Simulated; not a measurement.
# Al16Th8, r2SCAN: a self-consistent calculation at fixed positions

Program: an electronic-structure code (development build), plane waves with its own PAW datasets. The cell is strained, with displaced atoms. It was generated, and needn't be a real material.

## Input

Lengths are in Å, energies in eV and positions fractional. Keys for the starting density, mixing and convergence are left out.

```yaml
crystal:
  lattice:
    - [8.593975, -0.072129, 0.039234]
    - [-4.359453, 7.576322, 0.069376]
    - [4.334201, 0.061404, 8.201795]
  atoms:
    - { symbol: Al, position: [0.046062, 0.346686, 0.266791] }
    - { symbol: Al, position: [0.053127, 0.825807, 0.223959] }
    - { symbol: Al, position: [0.504545, 0.308625, 0.2387] }
    - { symbol: Al, position: [0.301268, 0.360374, 0.743639] }
    - { symbol: Al, position: [0.55351, 0.87521, 0.256074] }
    - { symbol: Al, position: [0.282604, 0.857706, 0.780573] }
    - { symbol: Al, position: [0.738917, 0.338483, 0.783043] }
    - { symbol: Al, position: [0.769463, 0.827123, 0.739726] }
    - { symbol: Al, position: [0.155965, 0.156393, 0.257503] }
    - { symbol: Al, position: [0.223868, 0.647851, 0.239692] }
    - { symbol: Al, position: [0.711602, 0.179094, 0.247528] }
    - { symbol: Al, position: [0.464756, 0.183509, 0.740614] }
    - { symbol: Al, position: [0.757172, 0.682708, 0.22093] }
    - { symbol: Al, position: [0.437681, 0.661919, 0.782851] }
    - { symbol: Al, position: [0.907424, 0.154098, 0.77358] }
    - { symbol: Al, position: [0.963542, 0.660913, 0.730316] }
    - { symbol: Th, position: [0.994687, 0.977589, 0.999047] }
    - { symbol: Th, position: [0.015351, 0.498093, 0.004004] }
    - { symbol: Th, position: [0.520217, 0.988502, 0.970652] }
    - { symbol: Th, position: [0.301393, 0.025684, 0.48885] }
    - { symbol: Th, position: [0.519805, 0.496344, 0.983666] }
    - { symbol: Th, position: [0.276624, 0.498088, 0.496182] }
    - { symbol: Th, position: [0.780205, 0.99219, 0.460748] }
    - { symbol: Th, position: [0.745083, 0.470885, 0.501118] }
kpoints:
  mp_grid: { grid: [3, 3, 3], shift: [0.0, 0.5, 0.0] }
magnetization:
  spin_polarized: false
scf:
  occupations: { method: fermi_dirac }
  lower_state_search: "off"
hamiltonian:
  pseudopotentials: { kind: paw }
  xc: r2scan
basis:
  ecutwfc: 500
```

## Result

- Free energy: -114605.8870 eV per cell, -4775.2453 eV per atom (its zero depends on the PAW datasets)
- Energy extrapolated to zero smearing: -114605.7430 eV per cell
- Valence electrons: 144
- k-points at the start of the run: 14
- Spin: not polarised

Electrons near each atom are the smooth valence density's integral over a sphere (radii in Å: Al 1.40, Th 1.40). The spheres may overlap, only waves up to 11 Å⁻¹ are summed, and the values aren't ionic charges.

| Atom | Electrons |
|---|---|
| Al 1 | 2.57 |
| Al 2 | 2.42 |
| Al 3 | 2.26 |
| Al 4 | 2.41 |
| Al 5 | 2.43 |
| Al 6 | 2.34 |
| Al 7 | 2.59 |
| Al 8 | 2.39 |
| Al 9 | 2.58 |
| Al 10 | 2.32 |
| Al 11 | 2.49 |
| Al 12 | 2.57 |
| Al 13 | 2.42 |
| Al 14 | 2.56 |
| Al 15 | 2.31 |
| Al 16 | 2.24 |
| Th 17 | 8.57 |
| Th 18 | 8.56 |
| Th 19 | 8.65 |
| Th 20 | 8.54 |
| Th 21 | 8.60 |
| Th 22 | 8.47 |
| Th 23 | 8.60 |
| Th 24 | 8.55 |

Long-wave Fourier components of the smooth valence density, as the integral over the cell of the density times exp(-iG·r), in electrons:

| h k l | d, Å | Re | Im |
|---|---|---|---|
| 0 0 1 | 8.180 | 2.04 | -0.78 |
| 0 1 0 | 7.538 | 0.06 | -1.70 |
| 1 -1 0 | 6.842 | 0.12 | 0.00 |
| 1 -1 1 | 6.823 | 1.50 | -0.05 |
| 1 0 1 | 6.802 | 3.25 | -3.62 |
| 1 0 0 | 6.702 | -3.18 | 2.59 |
| 0 1 1 | 5.610 | -0.49 | 2.47 |
| 0 1 -1 | 5.479 | 0.45 | 7.08 |
| 1 0 2 | 4.435 | -3.55 | -3.80 |
| 1 -1 -1 | 4.422 | -2.76 | 1.02 |
| 1 -1 2 | 4.407 | -3.59 | -1.92 |
| 1 0 -1 | 4.352 | 1.99 | 5.11 |
| 2 -1 1 | 4.296 | -0.05 | -1.49 |
| 1 -2 0 | 4.239 | 2.52 | 0.07 |

This state isn't known to be the ground state.
